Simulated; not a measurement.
# As2Mn2K2, r2SCAN with spin-orbit coupling: a self-consistent calculation at fixed positions

Program: an electronic-structure code (development build), plane waves with its own PAW datasets. The cell is a known structure type with other elements put in, then strained and with its atoms displaced. It was generated, and needn't be a real material.

## Input

Lengths are in Å, energies in eV and positions fractional. Keys for the starting density, mixing and convergence are left out.

```yaml
crystal:
  lattice:
    - [4.436196, 0.001819, -0.068502]
    - [0.001819, 4.592855, -0.011426]
    - [-0.115262, -0.019225, 7.630931]
  atoms:
    - { symbol: As, position: [0.026554, 0.468496, 0.237164] }
    - { symbol: As, position: [0.497641, 0.019218, 0.80048] }
    - { symbol: Mn, position: [0.040495, 0.952802, 0.039206], spin: 4.5, spin_axis: [-0.0151, -0.00252, 0.99988] }
    - { symbol: Mn, position: [0.490195, 0.533471, 0.995418], spin: -4.5, spin_axis: [-0.0151, -0.00252, 0.99988] }
    - { symbol: K, position: [0.969501, 0.507716, 0.640401] }
    - { symbol: K, position: [0.48427, 0.990086, 0.363862] }
kpoints:
  mp_grid: { grid: [4, 4, 3], shift: [0.5, 0.0, 0.0] }
magnetization:
  noncollinear: true
  spin_orbit: true
scf:
  occupations: { method: fermi_dirac, width: 0.0317 }
hamiltonian:
  pseudopotentials: { kind: paw_fr }
  xc: r2scan
basis:
  ecutwfc: 500
```

## Result

- Free energy: -20615.9711 eV per cell, -3435.9952 eV per atom (its zero depends on the PAW datasets)
- Energy extrapolated to zero smearing: -20615.9711 eV per cell
- Valence electrons: 78
- k-points at the start of the run: 48
- Spin: spinor wavefunctions
- Total spin moment of the cell: about (0.0, 0.0, 0.0) μB

Electrons near each atom are the smooth valence density's integral over a sphere (radii in Å: As 1.40, Mn 1.40, K 1.40). The spheres may overlap, only waves up to 11 Å⁻¹ are summed, and the values aren't ionic charges. The spin moments are the program's own, under a smooth weight round each atom that overlaps its neighbours', so an atom can show some of a neighbour's spin and they needn't add up to the total.

| Atom | Electrons | Spin moment (x, y, z), μB |
|---|---|---|
| As 1 | 14.09 | 0.00, 0.00, 0.00 |
| As 2 | 14.06 | 0.00, 0.00, 0.00 |
| Mn 3 | 13.84 | -0.06, -0.01, 4.03 |
| Mn 4 | 13.83 | 0.06, 0.01, -4.04 |
| K 5 | 7.87 | 0.00, 0.00, 0.00 |
| K 6 | 7.89 | 0.00, 0.00, 0.01 |

Long-wave Fourier components of the smooth valence density, as the integral over the cell of the density times exp(-iG·r), in electrons:

| h k l | d, Å | Re | Im |
|---|---|---|---|
| 0 0 1 | 7.628 | 22.8 | -3.53 |
| 0 1 0 | 4.593 | -0.13 | 3.04 |
| 1 0 0 | 4.435 | -0.63 | -5.55 |
| 0 1 -1 | 3.943 | 2.16 | -5.54 |
| 0 1 1 | 3.926 | 1.88 | 15.0 |
| 1 0 -1 | 3.886 | 0.59 | 12.4 |
| 0 0 2 | 3.814 | -1.14 | 0.27 |
| 1 0 1 | 3.784 | -6.99 | -20.5 |
| 1 1 0 | 3.191 | -10.3 | -1.96 |
| 1 -1 0 | 3.189 | -11.4 | -1.83 |
| 1 1 -1 | 2.971 | 23.8 | 1.96 |
| 1 -1 -1 | 2.962 | 16.6 | 0.21 |
| 0 1 -2 | 2.941 | -1.04 | -4.41 |
| 1 0 -2 | 2.936 | -3.45 | 21.0 |

This state isn't known to be the ground state.
